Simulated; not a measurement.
# Co2O6BaLu, PBE: a self-consistent calculation at fixed positions

Program: an electronic-structure code (development build), plane waves with its own PAW datasets. The cell is a known structure type with other elements put in, at an estimated volume. It was generated, and needn't be a real material.

## Input

Lengths are in Å, energies in eV and positions fractional. Keys for the starting density, mixing and convergence are left out.

```yaml
crystal:
  lattice:
    - [3.853818, 0.0, 0.0]
    - [0.0, 3.853818, 0.0]
    - [0.0, 0.0, 7.525406]
  atoms:
    - { symbol: Co, position: [0.5, 0.5, 0.25] }
    - { symbol: Co, position: [0.5, 0.5, 0.75] }
    - { symbol: O, position: [0.5, 0.0, 0.2217] }
    - { symbol: O, position: [0.0, 0.5, 0.2217] }
    - { symbol: O, position: [0.5, 0.0, 0.7783] }
    - { symbol: O, position: [0.0, 0.5, 0.7783] }
    - { symbol: Ba, position: [0.0, 0.0, 0.0] }
    - { symbol: Lu, position: [0.0, 0.0, 0.5] }
    - { symbol: O, position: [0.5, 0.5, 0.0] }
    - { symbol: O, position: [0.5, 0.5, 0.5] }
kpoints:
  mp_grid: { grid: [5, 5, 3], shift: [0.0, 0.0, 0.5] }
magnetization:
  spin_polarized: false
scf:
  occupations: { method: fermi_dirac }
  lower_state_search: "off"
hamiltonian:
  pseudopotentials: { kind: paw }
  xc: pbe
basis:
  ecutwfc: 420
```

## Result

- Free energy: -34339.0157 eV per cell, -3433.9016 eV per atom (its zero depends on the PAW datasets)
- Energy extrapolated to zero smearing: -34338.8425 eV per cell
- Valence electrons: 105
- k-points at the start of the run: 12
- Spin: not polarised

Electrons near each atom are the smooth valence density's integral over a sphere (radii in Å: Co 1.39, O 0.95, Ba 1.40, Lu 1.40). The spheres may overlap, only waves up to 11 Å⁻¹ are summed, and the values aren't ionic charges.

| Atom | Electrons |
|---|---|
| Co 1 | 17.76 |
| Co 2 | 17.76 |
| O 3 | 5.65 |
| O 4 | 5.65 |
| O 5 | 5.65 |
| O 6 | 5.65 |
| Ba 7 | 7.60 |
| Lu 8 | 22.46 |
| O 9 | 5.66 |
| O 10 | 5.67 |

Long-wave Fourier components of the smooth valence density, as its integral over the cell times exp(-iG·r), in electrons:

| h k l | d, Å | Re | Im |
|---|---|---|---|
| 0 0 1 | 7.525 | -10.6 | 0.00 |
| 0 1 0 | 3.854 | -13.3 | 0.00 |
| 1 0 0 | 3.854 | -13.3 | 0.00 |
| 0 0 2 | 3.763 | -12.1 | 0.00 |
| 0 1 1 | 3.430 | -13.9 | 0.00 |
| 0 1 -1 | 3.430 | -13.9 | 0.00 |
| 1 0 1 | 3.430 | -13.9 | 0.00 |
| 1 0 -1 | 3.430 | -13.9 | 0.00 |
| 1 1 0 | 2.725 | 34.2 | 0.00 |
| 1 -1 0 | 2.725 | 34.2 | 0.00 |
| 0 1 2 | 2.692 | 33.9 | 0.00 |
| 0 1 -2 | 2.692 | 33.9 | 0.00 |
| 1 0 2 | 2.692 | 33.9 | 0.00 |
| 1 0 -2 | 2.692 | 33.9 | 0.00 |

This state isn't known to be the ground state.
